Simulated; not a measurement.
# O12Sr4Cu2Te2, r2SCAN: a self-consistent calculation at fixed positions

Program: an electronic-structure code (development build), plane waves with its own PAW datasets. The cell is strained, with displaced atoms. It was generated, and needn't be a real material.

## Input

Lengths are in Å, energies in eV and positions fractional. Keys for the starting density, mixing and convergence are left out.

```yaml
crystal:
  lattice:
    - [-2.758274, 2.731854, 4.262455]
    - [5.481094, -0.007727, -0.017786]
    - [2.74282, 8.19027, -4.268974]
  atoms:
    - { symbol: O, position: [0.13578, 0.316091, 0.118745], spin: 0.0 }
    - { symbol: O, position: [0.56729, 0.29176, 0.617615], spin: 0.0 }
    - { symbol: O, position: [0.113677, 0.786384, 0.160383], spin: 0.0 }
    - { symbol: O, position: [0.650986, 0.831005, 0.629152], spin: 0.0 }
    - { symbol: O, position: [0.34802, 0.682867, 0.410062], spin: 0.0 }
    - { symbol: O, position: [0.877086, 0.711651, 0.897399], spin: 0.0 }
    - { symbol: O, position: [0.36338, 0.19268, 0.345272], spin: 0.0 }
    - { symbol: O, position: [0.836126, 0.204351, 0.867405], spin: 0.0 }
    - { symbol: O, position: [0.42896, 0.247094, 0.886423], spin: 0.0 }
    - { symbol: O, position: [0.916728, 0.259377, 0.380209], spin: 0.0 }
    - { symbol: O, position: [0.086124, 0.719612, 0.640895], spin: 0.0 }
    - { symbol: O, position: [0.582021, 0.73996, 0.153848], spin: 0.0 }
    - { symbol: Sr, position: [0.143487, 0.270048, 0.606665], spin: 0.0 }
    - { symbol: Sr, position: [0.623482, 0.23203, 0.134913], spin: 0.0 }
    - { symbol: Sr, position: [0.372155, 0.769161, 0.864518], spin: 0.0 }
    - { symbol: Sr, position: [0.867241, 0.699152, 0.380167], spin: 0.0 }
    - { symbol: Cu, position: [0.014737, 0.985259, 0.019026], spin: 1.0 }
    - { symbol: Cu, position: [0.510148, 0.013076, 0.516938], spin: -1.0 }
    - { symbol: Te, position: [0.23498, 0.498642, 0.254244], spin: 0.0 }
    - { symbol: Te, position: [0.751074, 0.516612, 0.743544], spin: 0.0 }
kpoints:
  mp_grid: { grid: [4, 4, 2], shift: [0.0, 0.0, 0.0] }
magnetization:
  spin_polarized: true
scf:
  occupations: { method: gaussian, width: 0.0668 }
hamiltonian:
  pseudopotentials: { kind: paw }
  xc: r2scan
basis:
  ecutwfc: 500
```

## Result

- Free energy: -48301.5698 eV per cell, -2415.0785 eV per atom (its zero depends on the PAW datasets)
- Energy extrapolated to zero smearing: -48301.5698 eV per cell
- Valence electrons: 182
- k-points at the start of the run: 20
- Spin: collinear
- Total spin moment of the cell: about 0.0 μB

Electrons near each atom are the smooth valence density's integral over a sphere (radii in Å: O 0.95, Sr 1.40, Cu 1.40, Te 1.40). The spheres may overlap, only waves up to 11 Å⁻¹ are summed, and the values aren't ionic charges. The spin moments are the program's own, from other spheres that don't overlap.

| Atom | Electrons | Spin moment, μB |
|---|---|---|
| O 1 | 5.88 | 0.02 |
| O 2 | 5.85 | -0.05 |
| O 3 | 5.85 | 0.06 |
| O 4 | 5.82 | -0.04 |
| O 5 | 5.78 | -0.04 |
| O 6 | 5.73 | 0.03 |
| O 7 | 5.70 | -0.08 |
| O 8 | 5.68 | 0.07 |
| O 9 | 5.71 | 0.02 |
| O 10 | 5.80 | -0.01 |
| O 11 | 5.79 | -0.01 |
| O 12 | 5.77 | 0.00 |
| Sr 13 | 8.15 | 0.00 |
| Sr 14 | 8.04 | 0.00 |
| Sr 15 | 8.02 | 0.00 |
| Sr 16 | 8.08 | 0.00 |
| Cu 17 | 18.97 | 0.63 |
| Cu 18 | 19.37 | -0.60 |
| Te 19 | 15.48 | 0.00 |
| Te 20 | 15.06 | 0.00 |

Long-wave Fourier components of the smooth valence density, as the integral over the cell of the density times exp(-iG·r), in electrons:

| h k l | d, Å | Re | Im |
|---|---|---|---|
| 0 0 1 | 9.197 | -3.47 | -2.11 |
| 1 0 0 | 5.032 | -0.37 | -1.73 |
| 1 -1 0 | 4.719 | -4.03 | -5.59 |
| 0 1 1 | 4.695 | 1.89 | 4.12 |
| 1 -1 -1 | 4.622 | 6.10 | -2.06 |
| 0 0 2 | 4.599 | 6.39 | -7.55 |
| 0 1 0 | 4.594 | 6.34 | 0.57 |
| 1 0 1 | 4.594 | 2.88 | -6.55 |
| 1 0 -1 | 4.255 | 51.1 | 6.32 |
| 1 -1 1 | 3.874 | 46.8 | -7.36 |
| 0 1 2 | 3.863 | 45.8 | -10.3 |
| 1 -1 -2 | 3.717 | 0.36 | 3.96 |
| 0 1 -1 | 3.701 | 4.94 | 0.10 |
| 1 0 2 | 3.559 | -0.58 | 0.64 |

This state isn't known to be the ground state.
